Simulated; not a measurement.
# K2O8Re2F, LDA: a self-consistent calculation at fixed positions

Program: an electronic-structure code (development build), plane waves with its own PAW datasets. The cell is a crystal's, with a point defect. It was generated, and needn't be a real material.

## Input

Lengths are in Å, energies in eV and positions fractional. Keys for the starting density, mixing and convergence are left out.

```yaml
crystal:
  lattice:
    - [0.010796, 5.748069, -0.036271]
    - [5.676068, 0.010796, -0.005566]
    - [2.849665, 2.920051, -6.451766]
  atoms:
    - { symbol: K, position: [0.869671, 0.6336, 0.749301] }
    - { symbol: K, position: [0.124022, 0.355515, 0.252682] }
    - { symbol: O, position: [0.227817, 0.315917, 0.594452] }
    - { symbol: O, position: [0.820418, 0.17489, 0.084918] }
    - { symbol: O, position: [0.665511, 0.083009, 0.594803] }
    - { symbol: O, position: [0.574764, 0.726471, 0.096988] }
    - { symbol: O, position: [0.762991, 0.676399, 0.401377] }
    - { symbol: O, position: [0.171305, 0.828117, 0.899449] }
    - { symbol: O, position: [0.331696, 0.910478, 0.402818] }
    - { symbol: O, position: [0.430688, 0.274105, 0.892371] }
    - { symbol: Re, position: [0.369875, 0.125748, 0.751674] }
    - { symbol: Re, position: [0.641536, 0.861568, 0.249258] }
    - { symbol: F, position: [0.414347, 0.6684, 0.671707] }
kpoints:
  mp_grid: { grid: [4, 4, 3], shift: [0.0, 0.5, 0.0] }
magnetization:
  spin_polarized: false
scf:
  occupations: { method: fermi_dirac, width: 0.0763 }
  lower_state_search: "off"
hamiltonian:
  pseudopotentials: { kind: paw }
  xc: lda
basis:
  ecutwfc: 420
```

## Result

- Free energy: -29440.8264 eV per cell, -2264.6790 eV per atom (its zero depends on the PAW datasets)
- Energy extrapolated to zero smearing: -29440.7611 eV per cell
- Valence electrons: 103
- k-points at the start of the run: 24
- Spin: not polarised

Electrons near each atom are the smooth valence density's integral over a sphere (radii in Å: K 1.40, O 0.95, Re 1.40, F 0.96). The spheres may overlap, only waves up to 11 Å⁻¹ are summed, and the values aren't ionic charges.

| Atom | Electrons |
|---|---|
| K 1 | 7.82 |
| K 2 | 7.81 |
| O 3 | 5.68 |
| O 4 | 5.66 |
| O 5 | 5.71 |
| O 6 | 5.67 |
| O 7 | 5.86 |
| O 8 | 5.69 |
| O 9 | 5.60 |
| O 10 | 5.71 |
| Re 11 | 15.65 |
| Re 12 | 15.68 |
| F 13 | 6.52 |

Long-wave Fourier components of the smooth valence density, as its integral over the cell times exp(-iG·r), in electrons:

| h k l | d, Å | Re | Im |
|---|---|---|---|
| 0 0 1 | 6.431 | -3.23 | 6.54 |
| 1 0 1 | 5.272 | 21.6 | -3.24 |
| 1 0 0 | 5.223 | -20.2 | -2.31 |
| 0 1 1 | 5.197 | 12.0 | -4.78 |
| 0 1 0 | 5.189 | 11.5 | 5.96 |
| 1 1 1 | 4.046 | 0.09 | 6.63 |
| 1 -1 0 | 4.031 | 2.97 | 5.86 |
| 1 0 2 | 3.457 | 13.3 | 6.20 |
| 1 1 2 | 3.441 | 27.1 | -1.75 |
| 1 -1 1 | 3.427 | 27.3 | -4.53 |
| 0 1 2 | 3.424 | -7.31 | -1.26 |
| 0 1 -1 | 3.418 | -8.22 | -0.42 |
| 1 0 -1 | 3.416 | -14.0 | 6.84 |
| 1 1 0 | 3.409 | -26.2 | -3.76 |

This state isn't known to be the ground state.
